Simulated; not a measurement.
# Ir6Ga6, r2SCAN: a self-consistent calculation at fixed positions

Program: an electronic-structure code (development build), plane waves with its own PAW datasets. The cell is a slab in vacuum. It was generated, and needn't be a real material.

## Input

Lengths are in Å, energies in eV and positions fractional. Keys for the starting density, mixing and convergence are left out.

```yaml
crystal:
  lattice:
    - [2.963462, 0.0, 0.0]
    - [0.037415, 2.892349, 0.0]
    - [0.0, 0.0, 33.61740387]
  atoms:
    - { symbol: Ir, position: [0.462173, 0.50778, 0.29992174] }
    - { symbol: Ir, position: [0.460228, 0.479123, 0.38906556] }
    - { symbol: Ir, position: [0.449317, 0.457847, 0.48010267] }
    - { symbol: Ir, position: [0.434051, 0.44003, 0.56890899] }
    - { symbol: Ir, position: [0.404096, 0.414558, 0.65995918] }
    - { symbol: Ir, position: [0.402679, 0.393239, 0.74715478] }
    - { symbol: Ga, position: [0.993747, 0.015638, 0.25284522] }
    - { symbol: Ga, position: [0.975885, 0.959084, 0.34451982] }
    - { symbol: Ga, position: [0.9525, 0.972522, 0.43407787] }
    - { symbol: Ga, position: [0.939673, 0.942873, 0.52442865] }
    - { symbol: Ga, position: [0.925766, 0.936669, 0.61250592] }
    - { symbol: Ga, position: [0.912546, 0.907956, 0.7037436] }
kpoints:
  mp_grid: { grid: [6, 6, 1], shift: [0.0, 0.0, 0.0] }
magnetization:
  spin_polarized: false
scf:
  occupations: { method: fermi_dirac }
  lower_state_search: "off"
hamiltonian:
  pseudopotentials: { kind: paw }
  xc: r2scan
efield:
  axis: 3
  dipole_correction: true
basis:
  ecutwfc: 500
```

## Result

- Free energy: -94435.7229 eV per cell, -7869.6436 eV per atom (its zero depends on the PAW datasets)
- Energy extrapolated to zero smearing: -94435.6218 eV per cell
- Valence electrons: 180
- k-points at the start of the run: 20
- Spin: not polarised

Electrons near each atom are the smooth valence density's integral over a sphere (radii in Å: Ir 1.40, Ga 1.40). The spheres may overlap, only waves up to 11 Å⁻¹ are summed, and the values aren't ionic charges.

| Atom | Electrons |
|---|---|
| Ir 1 | 16.37 |
| Ir 2 | 16.44 |
| Ir 3 | 16.43 |
| Ir 4 | 16.48 |
| Ir 5 | 16.38 |
| Ir 6 | 15.99 |
| Ga 7 | 12.09 |
| Ga 8 | 12.79 |
| Ga 9 | 12.69 |
| Ga 10 | 12.78 |
| Ga 11 | 12.70 |
| Ga 12 | 12.82 |

Long-wave Fourier components of the smooth valence density, as its integral over the cell times exp(-iG·r), in electrons:

| h k l | d, Å | Re | Im |
|---|---|---|---|
| 0 0 1 | 33.617 | -105 | 3.14 |
| 0 0 2 | 16.809 | -12.8 | 0.17 |
| 0 0 3 | 11.206 | 32.6 | -2.83 |
| 0 0 4 | 8.404 | 12.7 | -1.01 |
| 0 0 5 | 6.723 | -17.5 | 4.04 |
| 0 0 6 | 5.603 | -11.4 | -1.00 |
| 0 0 7 | 4.803 | 10.2 | -1.40 |
| 0 0 8 | 4.202 | 9.83 | -0.53 |
| 0 0 9 | 3.735 | -5.21 | 0.41 |
| 0 0 10 | 3.362 | -8.15 | 3.89 |
| 0 0 11 | 3.056 | -0.55 | -5.66 |
| 1 0 0 | 2.963 | -3.15 | -6.62 |
| 1 0 1 | 2.952 | 5.37 | -6.64 |
| 1 0 -1 | 2.952 | -0.02 | 9.57 |

This state isn't known to be the ground state.
